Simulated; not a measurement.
# La2F4, PBE0: a self-consistent calculation at fixed positions

Program: an electronic-structure code (development build), plane waves with its own PAW datasets. The cell is a known structure type with other elements put in, then strained and with its atoms displaced. It was generated, and needn't be a real material.

## Input

Lengths are in Å, energies in eV and positions fractional. Keys for the starting density, mixing and convergence are left out.

```yaml
crystal:
  lattice:
    - [4.131795, -0.004927, -0.01498]
    - [-0.004927, 4.064444, 0.056715]
    - [-0.021379, 0.080941, 5.86096]
  atoms:
    - { symbol: La, position: [0.522897, 0.985607, 0.778812] }
    - { symbol: La, position: [0.02424, 0.545283, 0.193648] }
    - { symbol: F, position: [0.979423, 0.019568, 0.513922] }
    - { symbol: F, position: [0.491246, 0.540084, 0.517228] }
    - { symbol: F, position: [0.992333, 0.999065, 0.013488] }
    - { symbol: F, position: [0.498031, 0.439603, 0.025055] }
kpoints:
  mp_grid: { grid: [3, 3, 2], shift: [0, 0, 0] }
magnetization:
  spin_polarized: false
scf:
  occupations: { method: fermi_dirac, width: 0.033 }
hamiltonian:
  pseudopotentials: { kind: paw }
  xc: pbe0
basis:
  ecutwfc: 420
```

## Result

The hybrid ran on the mesh above. Its free energy and density were then corrected to a 4×5×3 mesh, by adding the change that a PBE run showed between the two meshes.

- Free energy: -15748.1979 eV per cell, -2624.6996 eV per atom (its zero depends on the PAW datasets)
- Valence electrons: 50
- k-points at the start of the run: 10
- Spin: not polarised

Electrons near each atom are the smooth valence density's integral over a sphere (radii in Å: La 1.40, F 0.96). The spheres may overlap, only waves up to 11 Å⁻¹ are summed, and the values aren't ionic charges.

| Atom | Electrons |
|---|---|
| La 1 | 8.21 |
| La 2 | 8.31 |
| F 3 | 6.74 |
| F 4 | 6.74 |
| F 5 | 6.86 |
| F 6 | 6.83 |

Long-wave Fourier components of the smooth valence density, as its integral over the cell times exp(-iG·r), in electrons:

| h k l | d, Å | Re | Im |
|---|---|---|---|
| 0 0 1 | 5.859 | 4.07 | 0.18 |
| 1 0 0 | 4.132 | 0.00 | 0.64 |
| 0 1 0 | 4.063 | 0.70 | 0.85 |
| 1 0 -1 | 3.388 | 2.26 | 8.39 |
| 0 1 1 | 3.383 | -0.04 | 6.93 |
| 1 0 1 | 3.365 | -0.53 | -9.00 |
| 0 1 -1 | 3.296 | -0.82 | -11.1 |
| 0 0 2 | 2.930 | 14.6 | -5.83 |
| 1 -1 0 | 2.900 | 13.2 | 1.68 |
| 1 1 0 | 2.894 | 13.7 | 3.11 |
| 1 -1 -1 | 2.625 | -0.12 | -4.10 |
| 1 1 1 | 2.610 | -0.49 | 2.99 |
| 1 1 -1 | 2.580 | -3.38 | 4.22 |
| 1 -1 1 | 2.574 | -3.21 | -4.70 |

This state isn't known to be the ground state.
